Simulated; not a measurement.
# Li6Gd2Tl4, PBE: a self-consistent calculation at fixed positions

Program: an electronic-structure code (development build), plane waves with its own PAW datasets. The cell is a known structure type with other elements put in, at an estimated volume. It was generated, and needn't be a real material.

## Input

Lengths are in Å, energies in eV and positions fractional. Keys for the starting density, mixing and convergence are left out.

```yaml
crystal:
  lattice:
    - [9.2367353, 0.0, 0.0]
    - [-2.30918383, 3.99962534, 0.0]
    - [0.0, 0.0, 7.3273137]
  atoms:
    - { symbol: Li, position: [0.16665, 0.6667, 0.643] }
    - { symbol: Li, position: [0.66665, 0.6667, 0.643] }
    - { symbol: Li, position: [0.33335, 0.3333, 0.357] }
    - { symbol: Li, position: [0.83335, 0.3333, 0.357] }
    - { symbol: Li, position: [0.0, 0.0, 0.5] }
    - { symbol: Li, position: [0.5, 0.0, 0.5] }
    - { symbol: Gd, position: [0.0, 0.0, 0.0] }
    - { symbol: Gd, position: [0.5, 0.0, 0.0] }
    - { symbol: Tl, position: [0.16665, 0.6667, 0.24612] }
    - { symbol: Tl, position: [0.66665, 0.6667, 0.24612] }
    - { symbol: Tl, position: [0.33335, 0.3333, 0.75388] }
    - { symbol: Tl, position: [0.83335, 0.3333, 0.75388] }
kpoints:
  mp_grid: { grid: [3, 5, 3], shift: [0.5, 0.5, 0.5] }
magnetization:
  spin_polarized: true
scf:
  occupations: { method: fermi_dirac }
hamiltonian:
  pseudopotentials: { kind: paw }
  xc: pbe
basis:
  ecutwfc: 420
```

## Result

- Free energy: -65672.0295 eV per cell, -5472.6691 eV per atom (its zero depends on the PAW datasets)
- Energy extrapolated to zero smearing: -65671.8809 eV per cell
- Valence electrons: 106
- k-points at the start of the run: 23 (the crystal's symmetry wasn't imposed)
- Spin: collinear
- Total spin moment of the cell: about 0.0 μB

Electrons near each atom are the smooth valence density's integral over a sphere (radii in Å: Li 1.40, Gd 1.40, Tl 1.40). The spheres may overlap, only waves up to 11 Å⁻¹ are summed, and the values aren't ionic charges. The spin moments are the program's own, from other spheres that don't overlap.

| Atom | Electrons | Spin moment, μB |
|---|---|---|
| Li 1 | 2.72 | 0.00 |
| Li 2 | 2.72 | 0.00 |
| Li 3 | 2.72 | 0.00 |
| Li 4 | 2.72 | 0.00 |
| Li 5 | 2.58 | 0.00 |
| Li 6 | 2.58 | 0.00 |
| Gd 7 | 15.65 | -7.04 |
| Gd 8 | 15.65 | 7.04 |
| Tl 9 | 11.39 | 0.00 |
| Tl 10 | 11.39 | 0.00 |
| Tl 11 | 11.39 | 0.00 |
| Tl 12 | 11.39 | 0.00 |

Long-wave Fourier components of the smooth valence density, as its integral over the cell times exp(-iG·r), in electrons:

| h k l | d, Å | Re | Im |
|---|---|---|---|
| 0 0 1 | 7.327 | 21.2 | 0.00 |
| 0 1 0 | 4.000 | 7.60 | 0.00 |
| 2 -1 0 | 4.000 | 7.59 | 0.00 |
| 2 0 0 | 4.000 | 7.60 | 0.00 |
| 0 0 2 | 3.664 | -7.04 | 0.00 |
| 0 1 1 | 3.511 | 43.8 | 0.00 |
| 0 1 -1 | 3.511 | -0.94 | 0.00 |
| 2 -1 1 | 3.511 | 43.7 | 0.00 |
| 2 -1 -1 | 3.511 | -0.90 | 0.00 |
| 2 0 1 | 3.511 | -0.93 | 0.00 |
| 2 0 -1 | 3.511 | 43.8 | 0.00 |
| 0 1 2 | 2.702 | 42.1 | 0.00 |
| 0 1 -2 | 2.702 | 28.3 | 0.00 |
| 2 -1 2 | 2.702 | 42.1 | 0.00 |

This state isn't known to be the ground state.
